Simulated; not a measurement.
# Ag4Mg4As4, a composed functional: a self-consistent calculation at fixed positions

Program: an electronic-structure code (development build), plane waves with its own PAW datasets. The cell is strained, with displaced atoms. It was generated, and needn't be a real material.

## Input

Lengths are in Å, energies in eV and positions fractional. Keys for the starting density, mixing and convergence are left out.

```yaml
crystal:
  lattice:
    - [-2.964005, 3.081904, 6.238769]
    - [2.951874, -3.047148, 6.215326]
    - [3.047757, 3.154344, 0.005657]
  atoms:
    - { symbol: Ag, position: [0.120231, 0.159592, 0.468097] }
    - { symbol: Ag, position: [0.090513, 0.646896, 0.078944] }
    - { symbol: Ag, position: [0.623006, 0.138846, 0.985792] }
    - { symbol: Ag, position: [0.648142, 0.617585, 0.480793] }
    - { symbol: Mg, position: [0.969409, 0.987209, 0.979934] }
    - { symbol: Mg, position: [0.001584, 0.499096, 0.46157] }
    - { symbol: Mg, position: [0.520941, 0.991912, 0.469326] }
    - { symbol: Mg, position: [0.513453, 0.487387, 0.014554] }
    - { symbol: As, position: [0.265762, 0.274951, 0.018233] }
    - { symbol: As, position: [0.263789, 0.722835, 0.521312] }
    - { symbol: As, position: [0.751362, 0.244758, 0.50313] }
    - { symbol: As, position: [0.748804, 0.747826, 0.98464] }
kpoints:
  mp_grid: { grid: [3, 3, 4], shift: [0.5, 0.0, 0.0] }
magnetization:
  spin_polarized: false
scf:
  occupations: { method: fermi_dirac }
  lower_state_search: "off"
hamiltonian:
  pseudopotentials: { kind: paw }
  xc: { exchange: { slater: 0.48, rpbe: 0.52 }, correlation: pbe }
basis:
  ecutwfc: 420
```

## Result

- Free energy: -56865.4811 eV per cell, -4738.7901 eV per atom (its zero depends on the PAW datasets)
- Energy extrapolated to zero smearing: -56865.4553 eV per cell
- Valence electrons: 176
- k-points at the start of the run: 19
- Spin: not polarised

Electrons near each atom are the smooth valence density's integral over a sphere (radii in Å: Ag 1.40, Mg 1.40, As 1.40). The spheres may overlap, only waves up to 11 Å⁻¹ are summed, and the values aren't ionic charges.

| Atom | Electrons |
|---|---|
| Ag 1 | 18.21 |
| Ag 2 | 18.45 |
| Ag 3 | 18.44 |
| Ag 4 | 18.35 |
| Mg 5 | 9.06 |
| Mg 6 | 9.39 |
| Mg 7 | 8.95 |
| Mg 8 | 9.02 |
| As 9 | 14.12 |
| As 10 | 13.99 |
| As 11 | 14.13 |
| As 12 | 14.18 |

Long-wave Fourier components of the smooth valence density, as the integral over the cell of the density times exp(-iG·r), in electrons:

| h k l | d, Å | Re | Im |
|---|---|---|---|
| 1 0 0 | 7.046 | 1.93 | 8.48 |
| 0 1 0 | 7.011 | -7.08 | -2.03 |
| 1 1 0 | 6.227 | -4.87 | 7.98 |
| 0 0 1 | 4.383 | -1.29 | -12.6 |
| 1 -1 0 | 4.257 | 0.64 | -0.63 |
| 1 0 1 | 3.773 | -8.07 | -3.97 |
| 0 1 -1 | 3.763 | 2.66 | -5.25 |
| 2 1 0 | 3.739 | -0.30 | 4.07 |
| 1 2 0 | 3.724 | 0.58 | 4.17 |
| 1 0 -1 | 3.672 | 4.33 | 8.99 |
| 0 1 1 | 3.672 | 5.58 | 8.11 |
| 1 1 1 | 3.589 | -9.35 | 63.3 |
| 1 1 -1 | 3.580 | -11.5 | 49.8 |
| 2 0 0 | 3.523 | -11.6 | -50.3 |

This state isn't known to be the ground state.
